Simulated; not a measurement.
# Ru2AlNb, a composed functional: a self-consistent calculation at fixed positions

Program: an electronic-structure code (development build), plane waves with its own PAW datasets. The cell matches entry 1523383 of the Crystallography Open Database, at 0.988 times its volume per atom.

## Input

Lengths are in Å, energies in eV and positions fractional. Keys for the starting density, mixing and convergence are left out.

```yaml
crystal:
  lattice:
    - [0.0, 3.0547617, 3.0547617]
    - [3.0547617, 0.0, 3.0547617]
    - [3.0547617, 3.0547617, 0.0]
  atoms:
    - { symbol: Ru, position: [0.25, 0.25, 0.25], spin: 2.0 }
    - { symbol: Ru, position: [0.75, 0.75, 0.75], spin: 2.0 }
    - { symbol: Al, position: [0.0, 0.0, 0.0] }
    - { symbol: Nb, position: [0.5, 0.5, 0.5], spin: 1.0 }
kpoints:
  mp_grid: { grid: [3, 3, 3], shift: [0, 0, 0] }
magnetization:
  spin_polarized: true
scf:
  occupations: { method: gaussian, width: 0.0105 }
hamiltonian:
  pseudopotentials: { kind: paw }
  xc:
    exchange: pbe
    correlation: pbe
    exx: { coeff: 0.17, omega: 0.245 }
basis:
  ecutwfc: 420
```

## Result

The hybrid ran on the mesh above. Its free energy and density were then corrected to a 5×5×5 mesh, by adding the change that a PBE run showed between the two meshes.

- Free energy: -16854.2657 eV per cell, -4213.5664 eV per atom (its zero depends on the PAW datasets)
- Valence electrons: 48
- k-points at the start of the run: 4
- Spin: collinear, with every site's spin moment under 0.01 μB

Electrons near each atom are the smooth valence density's integral over a sphere (radii in Å: Ru 1.40, Al 1.40, Nb 1.40). The spheres may overlap, only waves up to 11 Å⁻¹ are summed, and the values aren't ionic charges.

| Atom | Electrons |
|---|---|
| Ru 1 | 15.47 |
| Ru 2 | 15.47 |
| Al 3 | 2.58 |
| Nb 4 | 11.60 |

Long-wave Fourier components of the smooth valence density, as its integral over the cell times exp(-iG·r), in electrons:

| h k l | d, Å | Re | Im |
|---|---|---|---|
| 1 1 1 | 3.527 | -7.00 | 0.00 |
| 0 0 1 | 3.527 | -7.00 | 0.00 |
| 0 1 0 | 3.527 | -7.00 | 0.00 |
| 1 0 0 | 3.527 | -7.00 | 0.00 |
| 0 1 1 | 3.055 | -12.2 | 0.00 |
| 1 0 1 | 3.055 | -12.2 | 0.00 |
| 1 1 0 | 3.055 | -12.2 | 0.00 |
| 1 1 2 | 2.160 | 17.1 | 0.00 |
| 1 2 1 | 2.160 | 17.1 | 0.00 |
| 1 -1 0 | 2.160 | 17.1 | 0.00 |
| 2 1 1 | 2.160 | 17.1 | 0.00 |
| 0 1 -1 | 2.160 | 17.1 | 0.00 |
| 1 0 -1 | 2.160 | 17.1 | 0.00 |
| 1 2 0 | 1.842 | -3.24 | 0.00 |

This state isn't known to be the ground state.
